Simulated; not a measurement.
# NiSbMn, r2SCAN: a self-consistent calculation at fixed positions

Program: an electronic-structure code (development build), plane waves with its own PAW datasets. The cell is disordered. It was generated, and needn't be a real material.

## Input

Lengths are in Å, energies in eV and positions fractional. Keys for the starting density, mixing and convergence are left out.

```yaml
crystal:
  lattice:
    - [4.377461, -0.051568, -0.233164]
    - [0.369308, 4.089637, 0.054237]
    - [0.537809, 0.334205, 3.277783]
  atoms:
    - { symbol: Ni, position: [0.913967, 0.06032, 0.097498] }
    - { symbol: Sb, position: [0.742388, 0.612575, 0.677052] }
    - { symbol: Mn, position: [0.276901, 0.504331, 0.235191] }
kpoints:
  mp_grid: { grid: [4, 5, 6], shift: [0.0, 0.0, 0.0] }
magnetization:
  spin_polarized: false
scf:
  occupations: { method: fermi_dirac }
  lower_state_search: "off"
hamiltonian:
  pseudopotentials: { kind: paw }
  xc: r2scan
basis:
  ecutwfc: 500
```

## Result

- Free energy: -16245.2285 eV per cell, -5415.0762 eV per atom (its zero depends on the PAW datasets)
- Energy extrapolated to zero smearing: -16245.1278 eV per cell
- Valence electrons: 48
- k-points at the start of the run: 62
- Spin: not polarised

Electrons near each atom are the smooth valence density's integral over a sphere (radii in Å: Ni 1.38, Sb 1.40, Mn 1.40). The spheres may overlap, only waves up to 11 Å⁻¹ are summed, and the values aren't ionic charges.

| Atom | Electrons |
|---|---|
| Ni 1 | 17.47 |
| Sb 2 | 13.23 |
| Mn 3 | 14.23 |

Long-wave Fourier components of the smooth valence density, as its integral over the cell times exp(-iG·r), in electrons:

| h k l | d, Å | Re | Im |
|---|---|---|---|
| 1 0 0 | 4.349 | 10.8 | 7.07 |
| 0 1 0 | 4.065 | -6.11 | 1.77 |
| 0 0 1 | 3.295 | 8.43 | -10.5 |
| 1 1 0 | 3.070 | 10.1 | 5.40 |
| 1 -1 0 | 2.878 | 15.4 | 14.4 |
| 1 0 1 | 2.761 | -4.00 | -4.25 |
| 0 1 1 | 2.724 | 4.49 | -9.01 |
| 1 0 -1 | 2.510 | 20.7 | 5.97 |
| 1 1 1 | 2.451 | 27.1 | -7.71 |
| 0 1 -1 | 2.422 | 17.3 | -3.24 |
| 1 -1 -1 | 2.189 | -13.7 | 11.3 |
| 2 0 0 | 2.175 | -8.69 | 11.9 |
| 1 -1 1 | 2.147 | 20.9 | 8.92 |
| 1 1 -1 | 2.086 | -2.42 | 15.3 |

This state isn't known to be the ground state.
